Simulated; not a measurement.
# In2Ru3S2, B3LYP: a self-consistent calculation at fixed positions

Program: an electronic-structure code (development build), plane waves with its own PAW datasets. The cell is a known structure type with other elements put in, then strained and with its atoms displaced. It was generated, and needn't be a real material.

## Input

Lengths are in Å, energies in eV and positions fractional. Keys for the starting density, mixing and convergence are left out.

```yaml
crystal:
  lattice:
    - [0.024116, -3.1146, 4.530018]
    - [2.68354, -1.650711, -4.512426]
    - [3.023329, 1.610269, 4.514629]
  atoms:
    - { symbol: In, position: [0.005067, 0.99744, 0.985559] }
    - { symbol: Ru, position: [0.997023, 0.501968, 0.492926] }
    - { symbol: Ru, position: [0.484631, 0.999549, 0.505695] }
    - { symbol: Ru, position: [0.000687, 0.000491, 0.496085] }
    - { symbol: S, position: [0.706195, 0.260188, 0.836114] }
    - { symbol: S, position: [0.285596, 0.72909, 0.18124] }
    - { symbol: In, position: [0.515078, 0.512954, 0.480067] }
kpoints:
  mp_grid: { grid: [2, 2, 2], shift: [0, 0, 0] }
magnetization:
  spin_polarized: false
scf:
  occupations: { method: fermi_dirac }
hamiltonian:
  pseudopotentials: { kind: paw }
  xc: b3lyp
basis:
  ecutwfc: 420
```

## Result

The hybrid ran on the mesh above. Its free energy and density were then corrected to a 4×4×4 mesh, by adding the change that a BLYP run showed between the two meshes.

- Free energy: -30707.8743 eV per cell, -4386.8392 eV per atom (its zero depends on the PAW datasets)
- Valence electrons: 86
- k-points at the start of the run: 8
- Spin: not polarised

Electrons near each atom are the smooth valence density's integral over a sphere (radii in Å: In 1.40, Ru 1.40, S 1.32). The spheres may overlap, only waves up to 11 Å⁻¹ are summed, and the values aren't ionic charges.

| Atom | Electrons |
|---|---|
| In 1 | 11.49 |
| Ru 2 | 15.61 |
| Ru 3 | 15.72 |
| Ru 4 | 15.61 |
| S 5 | 5.76 |
| S 6 | 6.05 |
| In 7 | 11.60 |

Long-wave Fourier components of the smooth valence density, as its integral over the cell times exp(-iG·r), in electrons:

| h k l | d, Å | Re | Im |
|---|---|---|---|
| 0 0 1 | 4.683 | -34.5 | -0.98 |
| 0 1 0 | 4.530 | 11.9 | 1.10 |
| 1 -1 1 | 4.519 | 11.5 | 0.80 |
| 1 0 0 | 4.469 | 10.6 | -0.49 |
| 1 0 1 | 3.974 | -0.62 | 0.76 |
| 1 -1 0 | 3.942 | -0.33 | -2.02 |
| 0 1 -1 | 3.901 | -0.45 | -3.98 |
| 0 1 1 | 2.852 | 9.07 | 1.35 |
| 1 -1 2 | 2.831 | 8.71 | 1.31 |
| 1 0 -1 | 2.795 | 8.20 | -0.43 |
| 1 -2 1 | 2.752 | 9.26 | 0.53 |
| 2 -1 1 | 2.748 | 9.37 | -0.71 |
| 1 1 0 | 2.740 | 9.19 | -2.07 |
| 1 0 2 | 2.442 | 5.35 | 1.12 |

This state isn't known to be the ground state.
